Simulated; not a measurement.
# Co2C2O6, a composed functional: a self-consistent calculation at fixed positions

Program: an electronic-structure code (development build), plane waves with its own PAW datasets. The cell is disordered. It was generated, and needn't be a real material.

## Input

Lengths are in Å, energies in eV and positions fractional. Keys for the starting density, mixing and convergence are left out.

```yaml
crystal:
  lattice:
    - [5.301518, 0.125374, -0.873297]
    - [-0.008882, 4.437705, -0.591962]
    - [-0.258976, -0.69736, 4.234429]
  atoms:
    - { symbol: Co, position: [0.110207, 0.516932, 0.416315] }
    - { symbol: Co, position: [0.75813, 0.070609, 0.389417] }
    - { symbol: C, position: [0.346051, 0.833148, 0.086273] }
    - { symbol: C, position: [0.075576, 0.098347, 0.88004] }
    - { symbol: O, position: [0.746283, 0.275269, 0.949082] }
    - { symbol: O, position: [0.407731, 0.27708, 0.106161] }
    - { symbol: O, position: [0.486862, 0.813524, 0.628953] }
    - { symbol: O, position: [0.422575, 0.235405, 0.660183] }
    - { symbol: O, position: [0.672325, 0.56256, 0.33316] }
    - { symbol: O, position: [0.958666, 0.744371, 0.991736] }
kpoints:
  mp_grid: { grid: [4, 4, 5], shift: [0.0, 0.5, 0.5] }
magnetization:
  spin_polarized: false
scf:
  occupations: { method: fermi_dirac }
  lower_state_search: "off"
hamiltonian:
  pseudopotentials: { kind: paw }
  xc:
    exchange: { pbe: { weight: 1.0, kappa: 0.518, mu: 0.157 } }
    correlation: { pbe: { weight: 1.0, beta: 0.0373 } }
basis:
  ecutwfc: 420
```

## Result

- Free energy: -14057.1666 eV per cell, -1405.7167 eV per atom (its zero depends on the PAW datasets)
- Energy extrapolated to zero smearing: -14056.9419 eV per cell
- Valence electrons: 78
- k-points at the start of the run: 40
- Spin: not polarised

Electrons near each atom are the smooth valence density's integral over a sphere (radii in Å: Co 1.39, C 1.06, O 0.95). The spheres may overlap, only waves up to 11 Å⁻¹ are summed, and the values aren't ionic charges.

| Atom | Electrons |
|---|---|
| Co 1 | 16.04 |
| Co 2 | 16.17 |
| C 3 | 3.04 |
| C 4 | 3.17 |
| O 5 | 5.35 |
| O 6 | 5.36 |
| O 7 | 5.29 |
| O 8 | 5.30 |
| O 9 | 5.35 |
| O 10 | 5.34 |

Long-wave Fourier components of the smooth valence density, as the integral over the cell of the density times exp(-iG·r), in electrons:

| h k l | d, Å | Re | Im |
|---|---|---|---|
| 1 0 0 | 5.237 | 1.46 | 6.99 |
| 0 1 0 | 4.282 | -1.66 | -7.05 |
| 0 0 1 | 4.012 | -13.6 | -13.2 |
| 1 0 -1 | 3.590 | -7.71 | 3.35 |
| 0 1 -1 | 3.470 | 4.01 | -5.90 |
| 1 -1 0 | 3.355 | -13.1 | 8.32 |
| 1 1 0 | 3.277 | -2.96 | 19.4 |
| 1 1 -1 | 3.152 | -2.73 | -9.52 |
| 1 0 1 | 2.892 | 4.62 | -7.28 |
| 1 -1 1 | 2.688 | 17.1 | -15.1 |
| 2 0 0 | 2.619 | -4.13 | -4.06 |
| 0 1 1 | 2.579 | 2.40 | 3.77 |
| 1 -1 -1 | 2.472 | 2.57 | -22.8 |
| 2 0 -1 | 2.455 | 11.9 | 1.49 |

This state isn't known to be the ground state. Spin polarisation was switched off, and a magnetic state may lie much lower.
